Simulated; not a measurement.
# SH2, PBE: a self-consistent calculation at fixed positions

Program: an electronic-structure code (development build), plane waves with its own PAW datasets. The cell is a known structure type with other elements put in, at an estimated volume. It was generated, and needn't be a real material.

## Input

Lengths are in Å, energies in eV and positions fractional. Keys for the starting density, mixing and convergence are left out.

```yaml
crystal:
  lattice:
    - [0.0, 2.402232, 2.402232]
    - [2.402232, 0.0, 2.402232]
    - [2.402232, 2.402232, 0.0]
  atoms:
    - { symbol: S, position: [0.0, 0.0, 0.0] }
    - { symbol: H, position: [0.25, 0.25, 0.25] }
    - { symbol: H, position: [0.75, 0.75, 0.75] }
kpoints:
  mp_grid: { grid: [6, 6, 6], shift: [0.0, 0.0, 0.0] }
magnetization:
  spin_polarized: false
scf:
  occupations: { method: gaussian, width: 0.0187 }
  lower_state_search: "off"
hamiltonian:
  pseudopotentials: { kind: paw }
  xc: pbe
basis:
  ecutwfc: 420
```

## Result

- Free energy: -931.2000 eV per cell, -310.4000 eV per atom (its zero depends on the PAW datasets)
- Energy extrapolated to zero smearing: -931.1998 eV per cell
- Valence electrons: 8
- k-points at the start of the run: 16
- Spin: not polarised

Electrons near each atom are the smooth valence density's integral over a sphere (radii in Å: S 1.32, H 0.66). The spheres may overlap, only waves up to 11 Å⁻¹ are summed, and the values aren't ionic charges.

| Atom | Electrons |
|---|---|
| S 1 | 5.13 |
| H 2 | 0.47 |
| H 3 | 0.47 |

Long-wave Fourier components of the smooth valence density, as its integral over the cell times exp(-iG·r), in electrons:

| h k l | d, Å | Re | Im |
|---|---|---|---|
| 0 0 1 | 2.774 | 2.21 | 0.00 |
| 0 1 0 | 2.774 | 2.21 | 0.00 |
| 1 0 0 | 2.774 | 2.21 | 0.00 |
| 1 1 1 | 2.774 | 2.21 | 0.00 |
| 0 1 1 | 2.402 | 0.68 | 0.00 |
| 1 0 1 | 2.402 | 0.68 | 0.00 |
| 1 1 0 | 2.402 | 0.68 | 0.00 |
| 0 1 -1 | 1.699 | 0.72 | 0.00 |
| 1 0 -1 | 1.699 | 0.72 | 0.00 |
| 1 1 2 | 1.699 | 0.72 | 0.00 |
| 1 2 1 | 1.699 | 0.72 | 0.00 |
| 1 -1 0 | 1.699 | 0.72 | 0.00 |
| 2 1 1 | 1.699 | 0.72 | 0.00 |
| 0 1 2 | 1.449 | -0.06 | 0.00 |

This state isn't known to be the ground state.
